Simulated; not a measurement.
# F6PtMn, r2SCAN: a self-consistent calculation at fixed positions

Program: an electronic-structure code (development build), plane waves with its own PAW datasets. The cell matches entry 1536610 of the Crystallography Open Database, at 1.043 times its volume per atom.

## Input

Lengths are in Å, energies in eV and positions fractional. Keys for the starting density, mixing and convergence are left out.

```yaml
crystal:
  lattice:
    - [2.58105477, 1.49017628, 4.81052831]
    - [-2.58105477, 1.49017628, 4.81052831]
    - [0.0, -2.98034243, 4.81052831]
  atoms:
    - { symbol: F, position: [0.239, 0.649, 0.872] }
    - { symbol: F, position: [0.872, 0.239, 0.649] }
    - { symbol: F, position: [0.649, 0.872, 0.239] }
    - { symbol: F, position: [0.761, 0.351, 0.128] }
    - { symbol: F, position: [0.128, 0.761, 0.351] }
    - { symbol: F, position: [0.351, 0.128, 0.761] }
    - { symbol: Pt, position: [0.0, 0.0, 0.0] }
    - { symbol: Mn, position: [0.5, 0.5, 0.5] }
kpoints:
  mp_grid: { grid: [4, 4, 4], shift: [0.5, 0.5, 0.5] }
magnetization:
  spin_polarized: true
scf:
  occupations: { method: fermi_dirac }
hamiltonian:
  pseudopotentials: { kind: paw }
  xc: r2scan
basis:
  ecutwfc: 500
```

## Result

- Free energy: -21298.6409 eV per cell, -2662.3301 eV per atom (its zero depends on the PAW datasets)
- Energy extrapolated to zero smearing: -21298.6409 eV per cell
- Valence electrons: 75
- k-points at the start of the run: 12
- Spin: collinear
- Total spin moment of the cell: about 5.0 μB

Electrons near each atom are the smooth valence density's integral over a sphere (radii in Å: F 0.96, Pt 1.40, Mn 1.40). The spheres may overlap, only waves up to 11 Å⁻¹ are summed, and the values aren't ionic charges. The spin moments are the program's own, from other spheres that don't overlap.

| Atom | Electrons | Spin moment, μB |
|---|---|---|
| F 1 | 6.77 | 0.03 |
| F 2 | 6.77 | 0.03 |
| F 3 | 6.77 | 0.03 |
| F 4 | 6.77 | 0.03 |
| F 5 | 6.77 | 0.03 |
| F 6 | 6.77 | 0.03 |
| Pt 7 | 17.68 | 0.11 |
| Mn 8 | 14.12 | 4.14 |

Long-wave Fourier components of the smooth valence density, as its integral over the cell times exp(-iG·r), in electrons:

| h k l | d, Å | Re | Im |
|---|---|---|---|
| 1 1 1 | 4.811 | 4.14 | 0.00 |
| 0 0 1 | 4.270 | 3.53 | 0.00 |
| 1 0 0 | 4.270 | 3.53 | 0.00 |
| 0 1 0 | 4.270 | 3.53 | 0.00 |
| 1 0 1 | 3.800 | 30.4 | 0.00 |
| 1 1 0 | 3.800 | 30.4 | 0.00 |
| 0 1 1 | 3.800 | 30.4 | 0.00 |
| 1 1 2 | 2.808 | 14.4 | 0.00 |
| 1 2 1 | 2.808 | 14.4 | 0.00 |
| 2 1 1 | 2.808 | 14.4 | 0.00 |
| 1 0 -1 | 2.581 | 5.11 | 0.00 |
| 0 1 -1 | 2.581 | 5.11 | 0.00 |
| 1 -1 0 | 2.581 | 5.11 | 0.00 |
| 2 1 2 | 2.425 | -1.45 | 0.00 |

This state isn't known to be the ground state.
